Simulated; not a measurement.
# Pd6Nd2, a composed functional: a self-consistent calculation at fixed positions

Program: an electronic-structure code (development build), plane waves with its own PAW datasets. The cell matches entry 1522672 of the Crystallography Open Database, at 0.992 times its volume per atom.

## Input

Lengths are in Å, energies in eV and positions fractional. Keys for the starting density, mixing and convergence are left out.

```yaml
crystal:
  lattice:
    - [4.11928416, 4.11928416, 0.0]
    - [0.0, 4.11928416, 4.11928416]
    - [4.11928416, 0.0, 4.11928416]
  atoms:
    - { symbol: Pd, position: [0.0, 0.5, 0.0] }
    - { symbol: Pd, position: [0.5, 0.0, 0.5] }
    - { symbol: Pd, position: [0.0, 0.0, 0.5] }
    - { symbol: Pd, position: [0.5, 0.5, 0.0] }
    - { symbol: Pd, position: [0.0, 0.5, 0.5] }
    - { symbol: Pd, position: [0.5, 0.0, 0.0] }
    - { symbol: Nd, position: [0.0, 0.0, 0.0] }
    - { symbol: Nd, position: [0.5, 0.5, 0.5] }
  symmetry: { detect: false, time_reversal: true }
kpoints:
  mp_grid: { grid: [4, 4, 4], shift: [0.0, 0.0, 0.0] }
magnetization:
  spin_polarized: true
scf:
  occupations: { method: fermi_dirac }
  lower_state_search: "off"
hamiltonian:
  pseudopotentials: { kind: paw }
  xc:
    exchange: { pbe: { weight: 1.0, kappa: 0.524, mu: 0.1493 } }
    correlation: { pbesol: 1.0 }
basis:
  ecutwfc: 420
```

## Result

- Free energy: -56067.4145 eV per cell, -7008.4268 eV per atom (its zero depends on the PAW datasets)
- Energy extrapolated to zero smearing: -56067.2470 eV per cell
- Valence electrons: 136
- k-points at the start of the run: 36
- Spin: collinear
- Total spin moment of the cell: about 5.7 μB

Electrons near each atom are the smooth valence density's integral over a sphere (radii in Å: Pd 1.40, Nd 1.40). The spheres may overlap, only waves up to 11 Å⁻¹ are summed, and the values aren't ionic charges. The spin moments are the program's own, from other spheres that don't overlap.

| Atom | Electrons | Spin moment, μB |
|---|---|---|
| Pd 1 | 17.33 | -0.05 |
| Pd 2 | 17.33 | -0.05 |
| Pd 3 | 17.33 | -0.05 |
| Pd 4 | 17.33 | -0.05 |
| Pd 5 | 17.33 | -0.05 |
| Pd 6 | 17.33 | -0.05 |
| Nd 7 | 11.72 | 2.94 |
| Nd 8 | 11.72 | 2.94 |

Long-wave Fourier components of the smooth valence density, as its integral over the cell times exp(-iG·r), in electrons:

| h k l | d, Å | Re | Im |
|---|---|---|---|
| 0 1 1 | 4.119 | -10.3 | 0.00 |
| 1 0 1 | 4.119 | -10.3 | 0.00 |
| 1 1 0 | 4.119 | -10.3 | 0.00 |
| 0 1 -1 | 2.913 | -10.1 | 0.00 |
| 1 0 -1 | 2.913 | -10.1 | 0.00 |
| 1 1 2 | 2.913 | -10.1 | 0.00 |
| 1 2 1 | 2.913 | -10.1 | 0.00 |
| 1 -1 0 | 2.913 | -10.1 | 0.00 |
| 2 1 1 | 2.913 | -10.1 | 0.00 |
| 0 0 2 | 2.378 | 64.8 | 0.00 |
| 0 2 0 | 2.378 | 64.8 | 0.00 |
| 2 0 0 | 2.378 | 64.8 | 0.00 |
| 2 2 2 | 2.378 | 64.8 | 0.00 |
| 0 2 2 | 2.060 | 53.0 | 0.00 |

This state isn't known to be the ground state. An open f shell has many self-consistent states, and a run often ends in a higher one.
